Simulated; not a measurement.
# Li4Co2Sn2S8, RPBE: a self-consistent calculation at fixed positions

Program: an electronic-structure code (development build), plane waves with its own PAW datasets. The cell matches entry 4342512 of the Crystallography Open Database, at 0.994 times its volume per atom.

## Input

Lengths are in Å, energies in eV and positions fractional. Keys for the starting density, mixing and convergence are left out.

```yaml
crystal:
  lattice:
    - [6.329871, 0.0, 0.0]
    - [0.0, 6.704283, 0.0]
    - [0.001657, 0.0, 7.923715]
  atoms:
    - { symbol: Li, position: [0.296, 0.1626, 0.447] }
    - { symbol: Li, position: [0.796, 0.8374, 0.947] }
    - { symbol: Li, position: [0.308, 0.66, 0.207] }
    - { symbol: Li, position: [0.808, 0.34, 0.707] }
    - { symbol: Co, position: [0.7995, 0.32729, 0.2065] }
    - { symbol: Co, position: [0.2995, 0.67271, 0.7065] }
    - { symbol: Sn, position: [0.29901, 0.17253, 0.95221] }
    - { symbol: Sn, position: [0.79901, 0.82747, 0.45221] }
    - { symbol: S, position: [0.4287, 0.3297, 0.1985] }
    - { symbol: S, position: [0.9287, 0.6703, 0.6985] }
    - { symbol: S, position: [0.9231, 0.183, 0.9564] }
    - { symbol: S, position: [0.4231, 0.817, 0.4564] }
    - { symbol: S, position: [0.4177, 0.837, 0.9502] }
    - { symbol: S, position: [0.9177, 0.163, 0.4502] }
    - { symbol: S, position: [0.424, 0.342, 0.7082] }
    - { symbol: S, position: [0.924, 0.658, 0.2082] }
kpoints:
  mp_grid: { grid: [3, 3, 3], shift: [0.0, 0.5, 0.0] }
magnetization:
  spin_polarized: false
scf:
  occupations: { method: fermi_dirac }
  lower_state_search: "off"
hamiltonian:
  pseudopotentials: { kind: paw }
  xc: rpbe
basis:
  ecutwfc: 420
```

## Result

- Free energy: -30402.8700 eV per cell, -1900.1794 eV per atom (its zero depends on the PAW datasets)
- Energy extrapolated to zero smearing: -30402.5042 eV per cell
- Valence electrons: 122
- k-points at the start of the run: 10
- Spin: not polarised

Electrons near each atom are the smooth valence density's integral over a sphere (radii in Å: Li 1.40, Co 1.39, Sn 1.40, S 1.32). The spheres may overlap, only waves up to 11 Å⁻¹ are summed, and the values aren't ionic charges.

| Atom | Electrons |
|---|---|
| Li 1 | 2.82 |
| Li 2 | 2.82 |
| Li 3 | 2.95 |
| Li 4 | 2.95 |
| Co 5 | 16.43 |
| Co 6 | 16.43 |
| Sn 7 | 12.45 |
| Sn 8 | 12.45 |
| S 9 | 5.43 |
| S 10 | 5.43 |
| S 11 | 5.42 |
| S 12 | 5.42 |
| S 13 | 5.41 |
| S 14 | 5.41 |
| S 15 | 5.39 |
| S 16 | 5.39 |

Long-wave Fourier components of the smooth valence density, as its integral over the cell times exp(-iG·r), in electrons:

| h k l | d, Å | Re | Im |
|---|---|---|---|
| 0 1 0 | 6.704 | -4.48 | 0.00 |
| 0 1 1 | 5.118 | -17.6 | -22.2 |
| 0 1 -1 | 5.118 | 17.6 | -22.2 |
| 1 0 1 | 4.946 | 25.0 | -18.5 |
| 1 0 -1 | 4.945 | -31.7 | -0.55 |
| 1 1 0 | 4.603 | 7.42 | -2.69 |
| 1 -1 0 | 4.603 | -7.42 | 2.69 |
| 1 1 1 | 3.980 | -11.6 | -7.05 |
| 1 -1 1 | 3.980 | -11.6 | -7.05 |
| 1 1 -1 | 3.980 | 4.82 | -12.2 |
| 1 -1 -1 | 3.980 | 4.82 | -12.2 |
| 0 0 2 | 3.962 | -8.21 | -3.10 |
| 0 1 2 | 3.411 | 31.5 | 20.5 |
| 0 1 -2 | 3.411 | 31.5 | -20.5 |

This state isn't known to be the ground state.
